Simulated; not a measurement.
# Ag4Lu, PBE: a self-consistent calculation at fixed positions

Program: an electronic-structure code (development build), plane waves with its own PAW datasets. The cell is disordered. It was generated, and needn't be a real material.

## Input

Lengths are in Å, energies in eV and positions fractional. Keys for the starting density, mixing and convergence are left out.

```yaml
crystal:
  lattice:
    - [5.602215, 0.37832, 0.457962]
    - [0.341531, 4.309402, 0.354613]
    - [-0.470123, -0.398537, 3.939789]
  atoms:
    - { symbol: Ag, position: [0.982922, 0.335396, 0.32199] }
    - { symbol: Ag, position: [0.813885, 0.085091, 0.81413] }
    - { symbol: Ag, position: [0.188108, 0.767153, 0.585224] }
    - { symbol: Ag, position: [0.421797, 0.214387, 0.49924] }
    - { symbol: Lu, position: [0.545784, 0.673988, 0.094303] }
kpoints:
  mp_grid: { grid: [3, 4, 5], shift: [0.5, 0.0, 0.5] }
magnetization:
  spin_polarized: false
scf:
  occupations: { method: fermi_dirac }
  lower_state_search: "off"
hamiltonian:
  pseudopotentials: { kind: paw }
  xc: pbe
basis:
  ecutwfc: 420
```

## Result

- Free energy: -45092.4849 eV per cell, -9018.4970 eV per atom (its zero depends on the PAW datasets)
- Energy extrapolated to zero smearing: -45092.4461 eV per cell
- Valence electrons: 101
- k-points at the start of the run: 31
- Spin: not polarised

Electrons near each atom are the smooth valence density's integral over a sphere (radii in Å: Ag 1.40, Lu 1.40). The spheres may overlap, only waves up to 11 Å⁻¹ are summed, and the values aren't ionic charges.

| Atom | Electrons |
|---|---|
| Ag 1 | 18.36 |
| Ag 2 | 18.40 |
| Ag 3 | 18.42 |
| Ag 4 | 18.45 |
| Lu 5 | 22.93 |

Long-wave Fourier components of the smooth valence density, as its integral over the cell times exp(-iG·r), in electrons:

| h k l | d, Å | Re | Im |
|---|---|---|---|
| 1 0 0 | 5.564 | -6.24 | 0.04 |
| 0 1 0 | 4.286 | 1.11 | -2.77 |
| 0 0 1 | 3.983 | -12.0 | -3.16 |
| 1 1 0 | 3.674 | 13.5 | -8.43 |
| 1 0 -1 | 3.302 | -9.70 | 20.4 |
| 1 0 1 | 3.179 | -11.3 | 30.0 |
| 1 -1 0 | 3.172 | -5.49 | 17.4 |
| 0 1 -1 | 2.950 | -1.60 | -4.46 |
| 0 1 1 | 2.887 | -5.05 | 36.2 |
| 2 0 0 | 2.782 | 15.2 | 3.73 |
| 1 1 -1 | 2.763 | 33.0 | -34.8 |
| 1 1 1 | 2.642 | -19.6 | -0.44 |
| 2 1 0 | 2.513 | 12.3 | 3.13 |
| 1 -1 -1 | 2.490 | 9.72 | 30.5 |

This state isn't known to be the ground state.
